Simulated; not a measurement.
# Hg2Ce2Cs2Se6, PBE: a self-consistent calculation at fixed positions

Program: an electronic-structure code (development build), plane waves with its own PAW datasets. The cell matches entry 4313797 of the Crystallography Open Database, at 1.047 times its volume per atom.

## Input

Lengths are in Å, energies in eV and positions fractional. Keys for the starting density, mixing and convergence are left out.

```yaml
crystal:
  lattice:
    - [4.439208, 0.0, 0.0]
    - [2.219604, -8.004263, 0.0]
    - [0.0, 0.0, -11.490827]
  atoms:
    - { symbol: Hg, position: [0.45588, 0.08824, 0.75] }
    - { symbol: Hg, position: [0.54412, 0.91176, 0.25] }
    - { symbol: Ce, position: [0.0, 0.0, 0.0] }
    - { symbol: Ce, position: [0.0, 0.0, 0.5] }
    - { symbol: Cs, position: [0.74296, 0.51408, 0.75] }
    - { symbol: Cs, position: [0.25704, 0.48592, 0.25] }
    - { symbol: Se, position: [0.37457, 0.25086, 0.94952] }
    - { symbol: Se, position: [0.62543, 0.74914, 0.44952] }
    - { symbol: Se, position: [0.62543, 0.74914, 0.05048] }
    - { symbol: Se, position: [0.37457, 0.25086, 0.55048] }
    - { symbol: Se, position: [0.06201, 0.87598, 0.75] }
    - { symbol: Se, position: [0.93799, 0.12402, 0.25] }
kpoints:
  mp_grid: { grid: [4, 3, 2], shift: [0.0, 0.0, 0.0] }
magnetization:
  spin_polarized: false
scf:
  occupations: { method: fermi_dirac }
  lower_state_search: "off"
hamiltonian:
  pseudopotentials: { kind: paw }
  xc: pbe
basis:
  ecutwfc: 420
```

## Result

- Free energy: -84948.7257 eV per cell, -7079.0605 eV per atom (its zero depends on the PAW datasets)
- Energy extrapolated to zero smearing: -84948.3960 eV per cell
- Valence electrons: 178
- k-points at the start of the run: 14
- Spin: not polarised

Electrons near each atom are the smooth valence density's integral over a sphere (radii in Å: Hg 1.40, Ce 1.40, Cs 1.40, Se 1.40). The spheres may overlap, only waves up to 11 Å⁻¹ are summed, and the values aren't ionic charges.

| Atom | Electrons |
|---|---|
| Hg 1 | 18.60 |
| Hg 2 | 18.60 |
| Ce 3 | 9.25 |
| Ce 4 | 9.25 |
| Cs 5 | 6.68 |
| Cs 6 | 6.68 |
| Se 7 | 15.01 |
| Se 8 | 15.01 |
| Se 9 | 15.01 |
| Se 10 | 15.01 |
| Se 11 | 15.03 |
| Se 12 | 15.03 |

Long-wave Fourier components of the smooth valence density, as its integral over the cell times exp(-iG·r), in electrons:

| h k l | d, Å | Re | Im |
|---|---|---|---|
| 0 1 0 | 8.004 | 58.1 | 0.00 |
| 0 1 1 | 6.568 | 15.3 | 0.00 |
| 0 1 -1 | 6.568 | -15.3 | 0.00 |
| 0 0 2 | 5.745 | -12.1 | 0.00 |
| 0 1 2 | 4.668 | -20.7 | 0.00 |
| 0 1 -2 | 4.668 | -20.7 | 0.00 |
| 1 0 0 | 4.278 | -29.0 | 0.00 |
| 1 1 0 | 4.278 | -29.0 | 0.00 |
| 1 0 1 | 4.009 | 19.9 | 0.00 |
| 1 0 -1 | 4.009 | -19.9 | 0.00 |
| 1 1 1 | 4.009 | -19.9 | 0.00 |
| 1 1 -1 | 4.009 | 19.9 | 0.00 |
| 0 2 0 | 4.002 | -14.8 | 0.00 |
| 0 2 1 | 3.780 | 2.59 | 0.00 |

This state isn't known to be the ground state.
